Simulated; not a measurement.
# B2Ru3, LDA: a self-consistent calculation at fixed positions

Program: an electronic-structure code (development build), plane waves with its own PAW datasets. The cell is a crystal's, with a point defect. It was generated, and needn't be a real material.

## Input

Lengths are in Å, energies in eV and positions fractional. Keys for the starting density, mixing and convergence are left out.

```yaml
crystal:
  lattice:
    - [5.490741, -0.004916, -0.054741]
    - [-2.749628, 4.76108, -0.009068]
    - [-0.030242, -0.023245, 3.039341]
  atoms:
    - { symbol: B, position: [0.338089, 0.685813, 0.002319] }
    - { symbol: B, position: [0.606386, 0.297285, 0.067491] }
    - { symbol: Ru, position: [0.5152, 0.997997, 0.500781] }
    - { symbol: Ru, position: [0.45373, 0.459404, 0.48813] }
    - { symbol: Ru, position: [0.998501, 0.540869, 0.522519] }
kpoints:
  mp_grid: { grid: [4, 4, 6], shift: [0.5, 0.5, 0.5] }
magnetization:
  spin_polarized: false
scf:
  occupations: { method: fermi_dirac, width: 0.0665 }
  lower_state_search: "off"
hamiltonian:
  pseudopotentials: { kind: paw }
  xc: lda
basis:
  ecutwfc: 420
```

## Result

- Free energy: -17570.2302 eV per cell, -3514.0460 eV per atom (its zero depends on the PAW datasets)
- Energy extrapolated to zero smearing: -17570.1743 eV per cell
- Valence electrons: 54
- k-points at the start of the run: 48
- Spin: not polarised

Electrons near each atom are the smooth valence density's integral over a sphere (radii in Å: B 1.15, Ru 1.40). The spheres may overlap, only waves up to 11 Å⁻¹ are summed, and the values aren't ionic charges.

| Atom | Electrons |
|---|---|
| B 1 | 3.10 |
| B 2 | 3.22 |
| Ru 3 | 15.47 |
| Ru 4 | 15.32 |
| Ru 5 | 15.10 |

Long-wave Fourier components of the smooth valence density, as its integral over the cell times exp(-iG·r), in electrons:

| h k l | d, Å | Re | Im |
|---|---|---|---|
| 1 -1 0 | 4.760 | -14.3 | -1.78 |
| 0 1 0 | 4.758 | -13.4 | 0.10 |
| 1 0 0 | 4.751 | -15.1 | -2.85 |
| 0 0 1 | 3.039 | -26.3 | 0.01 |
| 1 -2 0 | 2.749 | -7.41 | 7.43 |
| 2 -1 0 | 2.745 | -6.05 | -6.11 |
| 1 1 0 | 2.744 | -7.66 | 7.86 |
| 1 0 -1 | 2.589 | 6.59 | -0.91 |
| 0 1 -1 | 2.579 | 7.85 | 0.30 |
| 1 -1 -1 | 2.572 | 7.05 | 2.56 |
| 1 -1 1 | 2.550 | 6.79 | -0.63 |
| 0 1 1 | 2.543 | 6.00 | -0.40 |
| 1 0 1 | 2.531 | 6.65 | 3.25 |
| 2 -2 0 | 2.380 | 20.3 | 2.44 |

This state isn't known to be the ground state.
